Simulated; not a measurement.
# Zr2Pd, PBE: a self-consistent calculation at fixed positions

Program: an electronic-structure code (development build), plane waves with its own PAW datasets. The cell matches entry 1522408 of the Crystallography Open Database, at 1.045 times its volume per atom.

## Input

Lengths are in Å, energies in eV and positions fractional. Keys for the starting density, mixing and convergence are left out.

```yaml
crystal:
  lattice:
    - [0.0, 3.357963, 0.0]
    - [3.357963, 0.0, 0.0]
    - [1.678982, 1.678982, -5.527151]
  atoms:
    - { symbol: Zr, position: [0.3446, 0.3446, 0.3108] }
    - { symbol: Zr, position: [0.6554, 0.6554, 0.6892] }
    - { symbol: Pd, position: [0.0, 0.0, 0.0] }
kpoints:
  mp_grid: { grid: [6, 6, 3], shift: [0.5, 0.5, 0.5] }
magnetization:
  spin_polarized: false
scf:
  occupations: { method: fermi_dirac }
  lower_state_search: "off"
hamiltonian:
  pseudopotentials: { kind: paw }
  xc: pbe
basis:
  ecutwfc: 420
```

## Result

- Free energy: -15342.0137 eV per cell, -5114.0046 eV per atom (its zero depends on the PAW datasets)
- Energy extrapolated to zero smearing: -15341.9765 eV per cell
- Valence electrons: 42
- k-points at the start of the run: 33
- Spin: not polarised

Electrons near each atom are the smooth valence density's integral over a sphere (radii in Å: Zr 1.40, Pd 1.40). The spheres may overlap, only waves up to 11 Å⁻¹ are summed, and the values aren't ionic charges.

| Atom | Electrons |
|---|---|
| Zr 1 | 9.98 |
| Zr 2 | 9.98 |
| Pd 3 | 17.34 |

Long-wave Fourier components of the smooth valence density, as its integral over the cell times exp(-iG·r), in electrons:

| h k l | d, Å | Re | Im |
|---|---|---|---|
| 0 0 1 | 5.527 | 8.57 | 0.00 |
| 0 1 0 | 3.213 | 5.18 | 0.00 |
| 0 1 1 | 3.213 | 5.18 | 0.00 |
| 1 0 0 | 3.213 | 5.18 | 0.00 |
| 1 0 1 | 3.213 | 5.18 | 0.00 |
| 0 0 2 | 2.764 | 3.25 | 0.00 |
| 0 1 2 | 2.482 | 18.6 | 0.00 |
| 0 1 -1 | 2.482 | 18.6 | 0.00 |
| 1 0 2 | 2.482 | 18.6 | 0.00 |
| 1 0 -1 | 2.482 | 18.6 | 0.00 |
| 1 1 1 | 2.374 | 17.8 | 0.00 |
| 1 -1 0 | 2.374 | 17.7 | 0.00 |
| 1 1 0 | 2.182 | 5.59 | 0.00 |
| 1 1 2 | 2.182 | 5.59 | 0.00 |

This state isn't known to be the ground state.
